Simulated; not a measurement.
# S6P2Hg2, PBE: a self-consistent calculation at fixed positions

Program: an electronic-structure code (development build), plane waves with its own PAW datasets. The cell matches entry 1537461 of the Crystallography Open Database, at 1.045 times its volume per atom.

## Input

Lengths are in Å, energies in eV and positions fractional. Keys for the starting density, mixing and convergence are left out.

```yaml
crystal:
  lattice:
    - [6.344765, 0.0, 0.0]
    - [-3.095468, 5.550046, 0.0]
    - [-1.955694, -1.986484, 6.672862]
  atoms:
    - { symbol: S, position: [0.0761, 0.3345, 0.1901] }
    - { symbol: S, position: [0.9239, 0.6655, 0.8099] }
    - { symbol: S, position: [0.2883, 0.2543, 0.7368] }
    - { symbol: S, position: [0.7117, 0.7457, 0.2632] }
    - { symbol: S, position: [0.5024, 0.1401, 0.2804] }
    - { symbol: S, position: [0.4976, 0.8599, 0.7196] }
    - { symbol: P, position: [0.4546, 0.4375, 0.3312] }
    - { symbol: P, position: [0.5454, 0.5625, 0.6688] }
    - { symbol: Hg, position: [0.8822, 0.2511, 0.661] }
    - { symbol: Hg, position: [0.1178, 0.7489, 0.339] }
kpoints:
  mp_grid: { grid: [4, 4, 3], shift: [0.0, 0.0, 0.5] }
magnetization:
  spin_polarized: false
scf:
  occupations: { method: fermi_dirac }
  lower_state_search: "off"
hamiltonian:
  pseudopotentials: { kind: paw }
  xc: pbe
basis:
  ecutwfc: 420
```

## Result

- Free energy: -34552.4964 eV per cell, -3455.2496 eV per atom (its zero depends on the PAW datasets)
- Energy extrapolated to zero smearing: -34552.4964 eV per cell
- Valence electrons: 86
- k-points at the start of the run: 26
- Spin: not polarised

Electrons near each atom are the smooth valence density's integral over a sphere (radii in Å: S 1.32, P 1.39, Hg 1.40). The spheres may overlap, only waves up to 11 Å⁻¹ are summed, and the values aren't ionic charges.

| Atom | Electrons |
|---|---|
| S 1 | 5.36 |
| S 2 | 5.36 |
| S 3 | 5.39 |
| S 4 | 5.39 |
| S 5 | 5.35 |
| S 6 | 5.35 |
| P 7 | 5.30 |
| P 8 | 5.30 |
| Hg 9 | 18.51 |
| Hg 10 | 18.51 |

Long-wave Fourier components of the smooth valence density, as the integral over the cell of the density times exp(-iG·r), in electrons:

| h k l | d, Å | Re | Im |
|---|---|---|---|
| 0 0 1 | 6.673 | -21.9 | 0.00 |
| 1 -1 0 | 5.447 | -13.5 | 0.00 |
| 0 1 0 | 5.319 | -5.72 | 0.00 |
| 1 0 0 | 5.143 | 15.0 | 0.00 |
| 1 0 -1 | 5.092 | 10.6 | 0.00 |
| 0 1 -1 | 4.896 | -20.4 | 0.00 |
| 1 -1 -1 | 4.448 | 25.7 | 0.00 |
| 1 -1 1 | 4.023 | -7.81 | 0.00 |
| 0 1 1 | 3.679 | 18.9 | 0.00 |
| 1 0 1 | 3.493 | -18.9 | 0.00 |
| 1 0 -2 | 3.445 | -18.3 | 0.00 |
| 0 0 2 | 3.336 | -29.7 | 0.00 |
| 0 1 -2 | 3.279 | 26.3 | 0.00 |
| 1 1 -1 | 3.206 | -30.1 | 0.00 |

This state isn't known to be the ground state.
